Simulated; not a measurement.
# TmN2, PBE: a self-consistent calculation at fixed positions

Program: an electronic-structure code (development build), plane waves with its own PAW datasets. The system is an isolated atom, molecule or cluster in a periodic box.

## Input

Lengths are in Å, energies in eV and positions fractional. Keys for the starting density, mixing and convergence are left out.

```yaml
crystal:
  lattice:
    - [14.921386, 0.0, 0.0]
    - [0.0, 14.921386, 0.0]
    - [0.0, 0.0, 14.921386]
  atoms:
    - { symbol: Tm, position: [0.5, 0.5, 0.5], spin: 2 }
    - { symbol: "N", position: [0.5, 0.5, 0.336786748] }
    - { symbol: "N", position: [0.5, 0.336786748, 0.5] }
kpoints:
  mp_grid: { grid: [1, 1, 1], shift: [0.0, 0.0, 0.0] }
magnetization:
  spin_polarized: true
scf:
  occupations: { method: fermi_dirac }
hamiltonian:
  pseudopotentials: { kind: paw }
  xc: pbe
basis:
  ecutwfc: 420
```

## Result

- Free energy: -13670.8203 eV per cell, -4556.9401 eV per atom (its zero depends on the PAW datasets)
- Energy extrapolated to zero smearing: -13670.6994 eV per cell
- Valence electrons: 33
- k-points at the start of the run: 1 (the crystal's symmetry wasn't imposed)
- Spin: collinear
- Total spin moment of the cell: about 1.1 μB

Electrons near each atom are the smooth valence density's integral over a sphere (radii in Å: Tm 1.40, N 1.02). The spheres may overlap, only waves up to 11 Å⁻¹ are summed, and the values aren't ionic charges. The spin moments are the program's own, from other spheres that don't overlap.

| Atom | Electrons | Spin moment, μB |
|---|---|---|
| Tm 1 | 20.83 | 1.12 |
| N 2 | 4.25 | 1.57 |
| N 3 | 4.25 | -1.59 |

Long-wave Fourier components of the smooth valence density, as its integral over the cell times exp(-iG·r), in electrons:

| h k l | d, Å | Re | Im |
|---|---|---|---|
| 0 0 1 | 14.921 | -29.8 | -4.55 |
| 0 1 0 | 14.921 | -29.8 | -4.54 |
| 1 0 0 | 14.921 | -32.4 | 0.00 |
| 0 1 1 | 10.551 | 26.8 | 8.89 |
| 0 1 -1 | 10.551 | 26.7 | -0.01 |
| 1 0 1 | 10.551 | 29.3 | 4.45 |
| 1 0 -1 | 10.551 | 29.3 | -4.45 |
| 1 1 0 | 10.551 | 29.3 | 4.44 |
| 1 -1 0 | 10.551 | 29.3 | -4.44 |
| 1 1 1 | 8.615 | -26.3 | -8.70 |
| 1 1 -1 | 8.615 | -26.3 | 0.01 |
| 1 -1 1 | 8.615 | -26.3 | -0.01 |
| 1 -1 -1 | 8.615 | -26.3 | 8.70 |
| 0 0 2 | 7.461 | 23.4 | 4.39 |

This state isn't known to be the ground state.
